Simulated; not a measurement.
# SnS6Tl2As2, a composed functional: a self-consistent calculation at fixed positions

Program: an electronic-structure code (development build), plane waves with its own PAW datasets. The cell is a crystal's, with a point defect. It was generated, and needn't be a real material. It carries a charge of -1 e.

## Input

Lengths are in Å, energies in eV and positions fractional. Keys for the starting density, mixing and convergence are left out.

```yaml
crystal:
  lattice:
    - [6.697283, 0.066611, 0.041142]
    - [-3.290955, 5.703739, 0.057706]
    - [0.044123, 0.096935, 7.04822]
  atoms:
    - { symbol: Sn, position: [0.004719, 0.016247, 0.999478] }
    - { symbol: S, position: [0.332384, 0.651863, 0.364991] }
    - { symbol: Tl, position: [0.664672, 0.323633, 0.610257] }
    - { symbol: As, position: [0.335796, 0.657504, 0.93332] }
    - { symbol: As, position: [0.679499, 0.341689, 0.0681] }
    - { symbol: S, position: [0.204108, 0.318546, 0.764368] }
    - { symbol: S, position: [0.670823, 0.87166, 0.777314] }
    - { symbol: S, position: [0.13186, 0.791997, 0.759059] }
    - { symbol: S, position: [0.780592, 0.647166, 0.235952] }
    - { symbol: S, position: [0.337036, 0.14392, 0.226054] }
    - { symbol: Tl, position: [0.880726, 0.202942, 0.243845] }
kpoints:
  mp_grid: { grid: [3, 3, 3], shift: [0.0, 0.5, 0.5] }
magnetization:
  spin_polarized: false
scf:
  occupations: { method: fermi_dirac }
  lower_state_search: "off"
hamiltonian:
  pseudopotentials: { kind: paw }
  xc: { exchange: r2scan, correlation: pbe }
total_charge: -1
basis:
  ecutwfc: 500
```

## Result

- Free energy: -44105.8430 eV per cell, -4009.6221 eV per atom (its zero depends on the PAW datasets)
- Energy extrapolated to zero smearing: -44105.7585 eV per cell
- Valence electrons: 107
- k-points at the start of the run: 14
- Spin: not polarised

Electrons near each atom are the smooth valence density's integral over a sphere (radii in Å: Sn 1.40, S 1.32, Tl 1.40, As 1.40). The spheres may overlap, only waves up to 11 Å⁻¹ are summed, and the values aren't ionic charges.

| Atom | Electrons |
|---|---|
| Sn 1 | 12.45 |
| S 2 | 5.02 |
| Tl 3 | 11.15 |
| As 4 | 14.10 |
| As 5 | 14.49 |
| S 6 | 5.42 |
| S 7 | 5.42 |
| S 8 | 5.32 |
| S 9 | 5.42 |
| S 10 | 5.36 |
| Tl 11 | 11.57 |

Long-wave Fourier components of the smooth valence density, as the integral over the cell of the density times exp(-iG·r), in electrons:

| h k l | d, Å | Re | Im |
|---|---|---|---|
| 0 0 1 | 7.046 | 28.3 | -3.00 |
| 1 0 0 | 5.833 | -0.05 | 9.01 |
| 0 1 0 | 5.735 | -4.62 | -13.0 |
| 1 -1 0 | 5.734 | -6.05 | 2.04 |
| 1 0 1 | 4.548 | 16.4 | -8.79 |
| 0 1 1 | 4.508 | -8.56 | 1.55 |
| 1 -1 -1 | 4.454 | 8.00 | 4.34 |
| 1 0 -1 | 4.440 | -6.02 | 1.99 |
| 1 -1 1 | 4.440 | 3.35 | 5.65 |
| 0 1 -1 | 4.390 | 16.2 | 4.25 |
| 0 0 2 | 3.523 | 0.54 | -4.77 |
| 1 1 0 | 3.349 | 38.1 | -4.15 |
| 2 -1 0 | 3.348 | 29.6 | -0.15 |
| 1 -2 0 | 3.292 | 29.3 | 0.23 |

This state isn't known to be the ground state.
